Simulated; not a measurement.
# O8Cd2Se2, PBE: a self-consistent calculation at fixed positions

Program: an electronic-structure code (development build), plane waves with its own PAW datasets. The cell is a known structure type with other elements put in, then strained and with its atoms displaced. It was generated, and needn't be a real material.

## Input

Lengths are in Å, energies in eV and positions fractional. Keys for the starting density, mixing and convergence are left out.

```yaml
crystal:
  lattice:
    - [6.818673, 0.051259, 0.006558]
    - [0.037549, 4.86208, 0.044343]
    - [0.004861, 0.044866, 4.900841]
  atoms:
    - { symbol: O, position: [0.994423, 0.65796, 0.400848] }
    - { symbol: O, position: [0.492998, 0.301019, 0.902393] }
    - { symbol: Cd, position: [0.960644, 0.823323, 0.018331] }
    - { symbol: Cd, position: [0.53543, 0.126791, 0.505706] }
    - { symbol: O, position: [0.969106, 0.298251, 0.800632] }
    - { symbol: O, position: [0.485254, 0.685715, 0.317738] }
    - { symbol: Se, position: [0.00489, 0.330054, 0.440272] }
    - { symbol: Se, position: [0.504915, 0.665439, 0.972278] }
    - { symbol: O, position: [0.696626, 0.802066, 0.814934] }
    - { symbol: O, position: [0.843488, 0.145098, 0.312906] }
    - { symbol: O, position: [0.317785, 0.799719, 0.876701] }
    - { symbol: O, position: [0.194925, 0.207763, 0.342963] }
kpoints:
  mp_grid: { grid: [3, 4, 4], shift: [0.5, 0.5, 0.0] }
magnetization:
  spin_polarized: false
scf:
  occupations: { method: methfessel_paxton, width: 0.0996 }
  lower_state_search: "off"
hamiltonian:
  pseudopotentials: { kind: paw }
  xc: pbe
basis:
  ecutwfc: 420
```

## Result

- Free energy: -31973.5539 eV per cell, -2664.4628 eV per atom (its zero depends on the PAW datasets)
- Energy extrapolated to zero smearing: -31973.5539 eV per cell
- Valence electrons: 120
- k-points at the start of the run: 24
- Spin: not polarised

Electrons near each atom are the smooth valence density's integral over a sphere (radii in Å: O 0.95, Cd 1.40, Se 1.40). The spheres may overlap, only waves up to 11 Å⁻¹ are summed, and the values aren't ionic charges.

| Atom | Electrons |
|---|---|
| O 1 | 5.89 |
| O 2 | 5.62 |
| Cd 3 | 18.77 |
| Cd 4 | 18.53 |
| O 5 | 5.63 |
| O 6 | 5.69 |
| Se 7 | 19.10 |
| Se 8 | 18.24 |
| O 9 | 5.81 |
| O 10 | 5.93 |
| O 11 | 6.00 |
| O 12 | 6.01 |

Long-wave Fourier components of the smooth valence density, as the integral over the cell of the density times exp(-iG·r), in electrons:

| h k l | d, Å | Re | Im |
|---|---|---|---|
| 1 0 0 | 6.818 | 0.71 | 8.46 |
| 0 0 1 | 4.900 | 1.09 | -4.38 |
| 0 1 0 | 4.861 | 5.84 | 2.69 |
| 1 1 0 | 3.987 | -5.27 | 0.76 |
| 1 0 1 | 3.982 | -4.37 | -11.6 |
| 1 0 -1 | 3.976 | 0.29 | 13.2 |
| 1 -1 0 | 3.930 | -1.27 | 10.0 |
| 0 1 1 | 3.483 | -8.05 | 41.5 |
| 0 1 -1 | 3.420 | 1.52 | 40.5 |
| 2 0 0 | 3.409 | 54.4 | 4.71 |
| 1 1 1 | 3.117 | 23.3 | 0.06 |
| 1 -1 -1 | 3.087 | 26.0 | -2.00 |
| 1 1 -1 | 3.069 | 23.1 | 1.69 |
| 1 -1 1 | 3.045 | 31.0 | -6.09 |

This state isn't known to be the ground state.
